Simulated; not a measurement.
# Si2Ni2Pt, a composed functional: a self-consistent calculation at fixed positions

Program: an electronic-structure code (development build), plane waves with its own PAW datasets. The cell is a known structure type with other elements put in, then strained and with its atoms displaced. It was generated, and needn't be a real material.

## Input

Lengths are in Å, energies in eV and positions fractional. Keys for the starting density, mixing and convergence are left out.

```yaml
crystal:
  lattice:
    - [-0.020179, 3.696688, 0.032275]
    - [3.70718, -0.020179, 0.005897]
    - [1.836332, 1.799016, -4.500274]
  atoms:
    - { symbol: Si, position: [0.360099, 0.321407, 0.264813] }
    - { symbol: Si, position: [0.656872, 0.675376, 0.732917] }
    - { symbol: Ni, position: [0.767199, 0.232323, 0.467792], spin: 2.0 }
    - { symbol: Ni, position: [0.239113, 0.713903, 0.53058], spin: 2.0 }
    - { symbol: Pt, position: [0.04298, 0.031068, 0.996853] }
kpoints:
  mp_grid: { grid: [3, 3, 2], shift: [0, 0, 0] }
magnetization:
  spin_polarized: true
scf:
  occupations: { method: fermi_dirac, width: 0.0414 }
hamiltonian:
  pseudopotentials: { kind: paw }
  xc:
    exchange: pbe
    correlation: pbe
    exx: { coeff: 0.23, omega: 0.177 }
basis:
  ecutwfc: 420
```

## Result

The hybrid ran on the mesh above. Its free energy and density were then corrected to a 5×5×4 mesh, by adding the change that a PBE run showed between the two meshes.

- Free energy: -25473.1945 eV per cell, -5094.6389 eV per atom (its zero depends on the PAW datasets)
- Valence electrons: 62
- k-points at the start of the run: 10
- Spin: collinear
- Total spin moment of the cell: about -0.1 μB

Electrons near each atom are the smooth valence density's integral over a sphere (radii in Å: Si 1.40, Ni 1.38, Pt 1.40). The spheres may overlap, only waves up to 11 Å⁻¹ are summed, and the values aren't ionic charges. The spin moments are the program's own, from other spheres that don't overlap.

| Atom | Electrons | Spin moment, μB |
|---|---|---|
| Si 1 | 4.38 | -0.01 |
| Si 2 | 4.46 | -0.01 |
| Ni 3 | 18.68 | -0.01 |
| Ni 4 | 18.61 | -0.02 |
| Pt 5 | 16.94 | -0.03 |

Long-wave Fourier components of the smooth valence density, as its integral over the cell times exp(-iG·r), in electrons:

| h k l | d, Å | Re | Im |
|---|---|---|---|
| 0 0 1 | 4.519 | -17.2 | 0.12 |
| 1 0 0 | 3.442 | 12.5 | -3.22 |
| 0 1 0 | 3.434 | 9.02 | -2.68 |
| 0 1 1 | 3.426 | 5.44 | -2.90 |
| 1 0 1 | 3.400 | 12.7 | -2.95 |
| 1 -1 0 | 2.632 | -14.3 | 4.03 |
| 1 1 1 | 2.603 | -15.4 | -8.06 |
| 1 0 -1 | 2.355 | 1.85 | -2.27 |
| 0 1 -1 | 2.342 | 14.5 | -0.80 |
| 0 1 2 | 2.334 | 16.3 | 0.11 |
| 1 0 2 | 2.316 | 1.30 | -1.82 |
| 1 -1 -1 | 2.284 | 30.2 | -5.12 |
| 1 1 0 | 2.270 | 29.4 | -0.08 |
| 1 -1 1 | 2.264 | 30.0 | -4.63 |

This state isn't known to be the ground state.
